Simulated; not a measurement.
# LuPb2Hg2Si4, revPBE: a self-consistent calculation at fixed positions

Program: an electronic-structure code (development build), plane waves with its own PAW datasets. The cell is a stack of two films. It was generated, and needn't be a real material.

## Input

Lengths are in Å, energies in eV and positions fractional. Keys for the starting density, mixing and convergence are left out.

```yaml
crystal:
  lattice:
    - [4.178263, -0.060498, -0.043979]
    - [-0.060498, 4.330104, -0.090789]
    - [-0.147954, -0.305436, 14.010053]
  atoms:
    - { symbol: Lu, position: [0.906034, 0.510064, 0.065509] }
    - { symbol: Pb, position: [0.358961, 0.9896, 0.183279] }
    - { symbol: Pb, position: [0.863065, 0.456922, 0.299462] }
    - { symbol: Hg, position: [0.066043, 0.27684, 0.465555] }
    - { symbol: Hg, position: [0.547291, 0.777693, 0.734139] }
    - { symbol: Si, position: [0.554887, 0.230758, 0.598505] }
    - { symbol: Si, position: [0.079977, 0.717191, 0.872565] }
    - { symbol: Si, position: [0.137389, 0.764367, 0.60299] }
    - { symbol: Si, position: [0.572909, 0.259809, 0.896442] }
kpoints:
  mp_grid: { grid: [4, 4, 2], shift: [0.5, 0.0, 0.5] }
magnetization:
  spin_polarized: false
scf:
  occupations: { method: cold, width: 0.0335 }
  lower_state_search: "off"
hamiltonian:
  pseudopotentials: { kind: paw }
  xc: revpbe
basis:
  ecutwfc: 420
```

## Result

- Free energy: -68770.7691 eV per cell, -7641.1966 eV per atom (its zero depends on the PAW datasets)
- Energy extrapolated to zero smearing: -68770.7689 eV per cell
- Valence electrons: 109
- k-points at the start of the run: 16
- Spin: not polarised

Electrons near each atom are the smooth valence density's integral over a sphere (radii in Å: Lu 1.40, Pb 1.40, Hg 1.40, Si 1.40). The spheres may overlap, only waves up to 11 Å⁻¹ are summed, and the values aren't ionic charges.

| Atom | Electrons |
|---|---|
| Lu 1 | 22.69 |
| Pb 2 | 12.02 |
| Pb 3 | 12.03 |
| Hg 4 | 18.65 |
| Hg 5 | 18.63 |
| Si 6 | 2.97 |
| Si 7 | 2.87 |
| Si 8 | 3.04 |
| Si 9 | 2.84 |

Long-wave Fourier components of the smooth valence density, as its integral over the cell times exp(-iG·r), in electrons:

| h k l | d, Å | Re | Im |
|---|---|---|---|
| 0 0 1 | 13.998 | 2.31 | -10.3 |
| 0 0 2 | 6.999 | -1.23 | -14.5 |
| 0 0 3 | 4.666 | -3.98 | -27.2 |
| 0 1 0 | 4.326 | -19.8 | -0.84 |
| 0 1 -1 | 4.184 | 10.2 | 4.32 |
| 1 0 0 | 4.176 | 15.5 | 8.26 |
| 0 1 1 | 4.083 | -29.5 | 26.2 |
| 1 0 -1 | 4.026 | -0.63 | 35.4 |
| 1 0 1 | 3.978 | -1.77 | -13.3 |
| 0 1 -2 | 3.753 | -28.2 | -25.1 |
| 1 0 -2 | 3.622 | 33.0 | -7.68 |
| 0 1 2 | 3.611 | -4.82 | -24.7 |
| 1 0 2 | 3.552 | 35.3 | 1.67 |
| 0 0 4 | 3.499 | 17.3 | -2.73 |

This state isn't known to be the ground state.
